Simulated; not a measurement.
# Y2F2O2, PBE: a self-consistent calculation at fixed positions

Program: an electronic-structure code (development build), plane waves with its own PAW datasets. The cell is strained, with displaced atoms. It was generated, and needn't be a real material.

## Input

Lengths are in Å, energies in eV and positions fractional. Keys for the starting density, mixing and convergence are left out.

```yaml
crystal:
  lattice:
    - [3.848312, -0.024213, -0.034384]
    - [-1.945125, 3.320287, 0.030237]
    - [-1.988166, 1.139812, 6.25701]
  atoms:
    - { symbol: "Y", position: [0.238473, 0.708466, 0.712879] }
    - { symbol: "Y", position: [0.697295, 0.265285, 0.254254] }
    - { symbol: F, position: [0.339366, 0.633175, 0.106955] }
    - { symbol: F, position: [0.623878, 0.431749, 0.913321] }
    - { symbol: O, position: [0.100141, 0.862466, 0.331164] }
    - { symbol: O, position: [0.826879, 0.133573, 0.620157] }
kpoints:
  mp_grid: { grid: [6, 6, 3], shift: [0.5, 0.0, 0.5] }
magnetization:
  spin_polarized: false
scf:
  occupations: { method: cold, width: 0.2456 }
  lower_state_search: "off"
hamiltonian:
  pseudopotentials: { kind: paw }
  xc: pbe
basis:
  ecutwfc: 420
```

## Result

- Free energy: -10460.5864 eV per cell, -1743.4311 eV per atom (its zero depends on the PAW datasets)
- Energy extrapolated to zero smearing: -10460.5864 eV per cell
- Valence electrons: 48
- k-points at the start of the run: 54
- Spin: not polarised

Electrons near each atom are the smooth valence density's integral over a sphere (radii in Å: Y 1.40, F 0.96, O 0.95). The spheres may overlap, only waves up to 11 Å⁻¹ are summed, and the values aren't ionic charges.

| Atom | Electrons |
|---|---|
| Y 1 | 9.07 |
| Y 2 | 9.18 |
| F 3 | 6.76 |
| F 4 | 6.79 |
| O 5 | 5.76 |
| O 6 | 5.76 |

Long-wave Fourier components of the smooth valence density, as its integral over the cell times exp(-iG·r), in electrons:

| h k l | d, Å | Re | Im |
|---|---|---|---|
| 0 0 1 | 6.235 | 1.63 | -2.11 |
| 1 -1 -1 | 3.303 | 7.75 | -1.68 |
| 0 1 0 | 3.253 | -4.68 | 1.81 |
| 1 0 0 | 3.251 | -2.39 | 0.32 |
| 1 0 -1 | 3.130 | -9.61 | -1.06 |
| 1 -1 0 | 3.130 | -11.4 | -1.39 |
| 0 1 1 | 3.126 | -12.1 | -0.67 |
| 0 0 2 | 3.117 | -8.77 | -3.36 |
| 1 -1 -2 | 2.746 | -8.69 | -4.21 |
| 0 1 -1 | 2.691 | -9.43 | 2.46 |
| 1 0 1 | 2.686 | -9.00 | -0.89 |
| 1 0 -2 | 2.493 | 1.00 | 1.72 |
| 0 1 2 | 2.488 | -0.77 | -2.05 |
| 1 -1 1 | 2.469 | -0.77 | -0.77 |

This state isn't known to be the ground state.
